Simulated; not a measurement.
# Cu2Ti2S6, r2SCAN: a self-consistent calculation at fixed positions

Program: an electronic-structure code (development build), plane waves with its own PAW datasets. The cell is a known structure type with other elements put in, at an estimated volume. It was generated, and needn't be a real material.

## Input

Lengths are in Å, energies in eV and positions fractional. Keys for the starting density, mixing and convergence are left out.

```yaml
crystal:
  lattice:
    - [6.29958852, 0.0, 0.0]
    - [-3.14979477, 5.45561205, 0.0]
    - [-3.14979477, 1.81853769, 5.81536731]
  atoms:
    - { symbol: Cu, position: [0.35543, 0.64457, 0.06629] }
    - { symbol: Cu, position: [0.64457, 0.35543, 0.93371] }
    - { symbol: Ti, position: [0.14643, 0.85357, 0.43929] }
    - { symbol: Ti, position: [0.85357, 0.14643, 0.56071] }
    - { symbol: S, position: [0.56215, 0.77853, 0.73494] }
    - { symbol: S, position: [0.22147, 0.04868, 0.73494] }
    - { symbol: S, position: [0.95132, 0.43785, 0.73494] }
    - { symbol: S, position: [0.43785, 0.22147, 0.26506] }
    - { symbol: S, position: [0.77853, 0.95132, 0.26506] }
    - { symbol: S, position: [0.04868, 0.56215, 0.26506] }
kpoints:
  mp_grid: { grid: [4, 4, 3], shift: [0.0, 0.0, 0.5] }
magnetization:
  spin_polarized: false
scf:
  occupations: { method: fermi_dirac }
  lower_state_search: "off"
hamiltonian:
  pseudopotentials: { kind: paw }
  xc: r2scan
basis:
  ecutwfc: 500
```

## Result

- Free energy: -23713.7986 eV per cell, -2371.3799 eV per atom (its zero depends on the PAW datasets)
- Energy extrapolated to zero smearing: -23713.6726 eV per cell
- Valence electrons: 98
- k-points at the start of the run: 26
- Spin: not polarised

Electrons near each atom are the smooth valence density's integral over a sphere (radii in Å: Cu 1.40, Ti 1.40, S 1.32). The spheres may overlap, only waves up to 11 Å⁻¹ are summed, and the values aren't ionic charges.

| Atom | Electrons |
|---|---|
| Cu 1 | 18.06 |
| Cu 2 | 18.06 |
| Ti 3 | 11.00 |
| Ti 4 | 11.00 |
| S 5 | 5.32 |
| S 6 | 5.32 |
| S 7 | 5.32 |
| S 8 | 5.32 |
| S 9 | 5.32 |
| S 10 | 5.32 |

Long-wave Fourier components of the smooth valence density, as its integral over the cell times exp(-iG·r), in electrons:

| h k l | d, Å | Re | Im |
|---|---|---|---|
| 0 0 1 | 5.815 | 10.3 | 0.00 |
| 0 1 0 | 5.207 | -7.33 | 0.00 |
| 1 0 0 | 5.207 | -7.33 | 0.00 |
| 1 -1 -1 | 5.207 | -7.33 | 0.00 |
| 1 0 -1 | 4.625 | -15.7 | 0.00 |
| 1 -1 0 | 4.625 | -15.7 | 0.00 |
| 0 1 1 | 4.625 | -15.7 | 0.00 |
| 0 1 -1 | 3.407 | -38.6 | 0.00 |
| 1 0 1 | 3.407 | -38.6 | 0.00 |
| 1 -1 -2 | 3.407 | -38.6 | 0.00 |
| 1 1 0 | 3.150 | 36.4 | 0.00 |
| 1 -2 -1 | 3.150 | 36.4 | 0.00 |
| 2 -1 -1 | 3.150 | 36.4 | 0.00 |
| 0 1 2 | 2.939 | 2.51 | 0.00 |

This state isn't known to be the ground state.
